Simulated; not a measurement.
# LaSn, a composed functional: a self-consistent calculation at fixed positions

Program: an electronic-structure code (development build), plane waves with its own PAW datasets. The cell is a known structure type with other elements put in, then strained and with its atoms displaced. It was generated, and needn't be a real material.

## Input

Lengths are in Å, energies in eV and positions fractional. Keys for the starting density, mixing and convergence are left out.

```yaml
crystal:
  lattice:
    - [-0.00658, 3.246581, 3.322028]
    - [3.299724, 0.020921, 3.294526]
    - [3.348556, 3.267911, -0.02791]
  atoms:
    - { symbol: La, position: [0.263982, 0.229239, 0.267548] }
    - { symbol: Sn, position: [0.999248, 0.012209, 0.985964] }
kpoints:
  mp_grid: { grid: [5, 5, 5], shift: [0.0, 0.0, 0.0] }
magnetization:
  spin_polarized: false
scf:
  occupations: { method: tetrahedron }
  lower_state_search: "off"
hamiltonian:
  pseudopotentials: { kind: paw }
  xc: { exchange: { b88: 0.32, rpw86: 0.68 }, correlation: pbe }
basis:
  ecutwfc: 420
```

## Result

- Free energy: -12359.6016 eV per cell, -6179.8008 eV per atom (its zero depends on the PAW datasets)
- Valence electrons: 25
- k-points at the start of the run: 63
- Spin: not polarised

Electrons near each atom are the smooth valence density's integral over a sphere (radii in Å: La 1.40, Sn 1.40). The spheres may overlap, only waves up to 11 Å⁻¹ are summed, and the values aren't ionic charges.

| Atom | Electrons |
|---|---|
| La 1 | 8.41 |
| Sn 2 | 12.61 |

Long-wave Fourier components of the smooth valence density, as the integral over the cell of the density times exp(-iG·r), in electrons:

| h k l | d, Å | Re | Im |
|---|---|---|---|
| 0 0 1 | 3.846 | 9.26 | -4.71 |
| 1 0 0 | 3.812 | 9.38 | -5.50 |
| 1 1 1 | 3.804 | 10.2 | 5.71 |
| 0 1 0 | 3.771 | 10.5 | -6.22 |
| 0 1 1 | 3.327 | 4.16 | 0.01 |
| 1 1 0 | 3.322 | 4.14 | -0.84 |
| 1 0 1 | 3.247 | 4.19 | 1.70 |
| 1 0 -1 | 2.370 | 8.80 | -0.47 |
| 1 1 2 | 2.339 | 8.60 | 0.23 |
| 1 2 1 | 2.331 | 8.65 | -0.22 |
| 2 1 1 | 2.322 | 8.56 | -0.24 |
| 0 1 -1 | 2.322 | 8.43 | -0.46 |
| 1 -1 0 | 2.309 | 8.44 | 0.00 |
| 0 1 2 | 2.018 | 5.27 | 1.95 |

This state isn't known to be the ground state.
